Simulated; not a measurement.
# Sm2O2, PBE +U: a self-consistent calculation at fixed positions

Program: an electronic-structure code (development build), plane waves with its own PAW datasets. The cell is a known structure type with other elements put in, at an estimated volume. It was generated, and needn't be a real material.

## Input

Lengths are in Å, energies in eV and positions fractional. Keys for the starting density, mixing and convergence are left out.

```yaml
crystal:
  lattice:
    - [5.25321018, 2.62660509, 2.62660509]
    - [2.62660509, 5.25321018, 2.62660509]
    - [2.62660509, 2.62660509, 5.25321018]
  symmetry: { detect: false, time_reversal: true }
  atoms:
    - { symbol: Sm, position: [0.0, 0.0, 0.0], spin: 6.0 }
    - { symbol: Sm, position: [0.5, 0.5, 0.5], spin: 6.0 }
    - { symbol: O, position: [0.25, 0.25, 0.25] }
    - { symbol: O, position: [0.75, 0.75, 0.75] }
kpoints:
  mp_grid: { grid: [6, 6, 6], shift: [0.0, 0.0, 0.0] }
magnetization:
  spin_polarized: true
scf:
  occupations: { method: fermi_dirac, width: 0.0344 }
hamiltonian:
  pseudopotentials: { kind: paw }
  xc: pbe
  hubbard:
    projectors: all-electron-ortho-atomic
    sites: [{ species: Sm, l: f, u_eff: 5.38 }]
basis:
  ecutwfc: 420
```

## Result

- Free energy: -17628.6611 eV per cell, -4407.1653 eV per atom (its zero depends on the PAW datasets)
- Energy extrapolated to zero smearing: -17628.6606 eV per cell
- Valence electrons: 44
- k-points at the start of the run: 112
- Spin: collinear
- Total spin moment of the cell: about 12.0 μB

Electrons near each atom are the smooth valence density's integral over a sphere (radii in Å: Sm 1.40, O 0.95). The spheres may overlap, only waves up to 11 Å⁻¹ are summed, and the values aren't ionic charges. The spin moments are the program's own, from other spheres that don't overlap.

| Atom | Electrons | Spin moment, μB |
|---|---|---|
| Sm 1 | 13.85 | 5.76 |
| Sm 2 | 13.85 | 5.76 |
| O 3 | 5.59 | -0.08 |
| O 4 | 5.59 | -0.08 |

Long-wave Fourier components of the smooth valence density, as its integral over the cell times exp(-iG·r), in electrons:

| h k l | d, Å | Re | Im |
|---|---|---|---|
| 0 1 1 | 3.033 | 8.79 | 0.00 |
| 1 0 1 | 3.033 | 8.77 | 0.00 |
| 1 1 0 | 3.033 | 8.79 | 0.00 |
| 2 2 2 | 3.033 | 8.77 | 0.00 |
| 1 1 2 | 2.627 | 23.9 | 0.00 |
| 1 2 1 | 2.627 | 23.9 | 0.00 |
| 2 1 1 | 2.627 | 23.9 | 0.00 |
| 3 3 3 | 2.022 | -0.04 | 0.00 |
| 0 1 -1 | 1.857 | 14.4 | 0.00 |
| 1 0 -1 | 1.857 | 14.4 | 0.00 |
| 1 -1 0 | 1.857 | 14.4 | 0.00 |
| 2 3 3 | 1.857 | 14.4 | 0.00 |
| 3 2 3 | 1.857 | 14.5 | 0.00 |
| 3 3 2 | 1.857 | 14.4 | 0.00 |

This state isn't known to be the ground state. An open f shell has many self-consistent states, and a run often ends in a higher one.
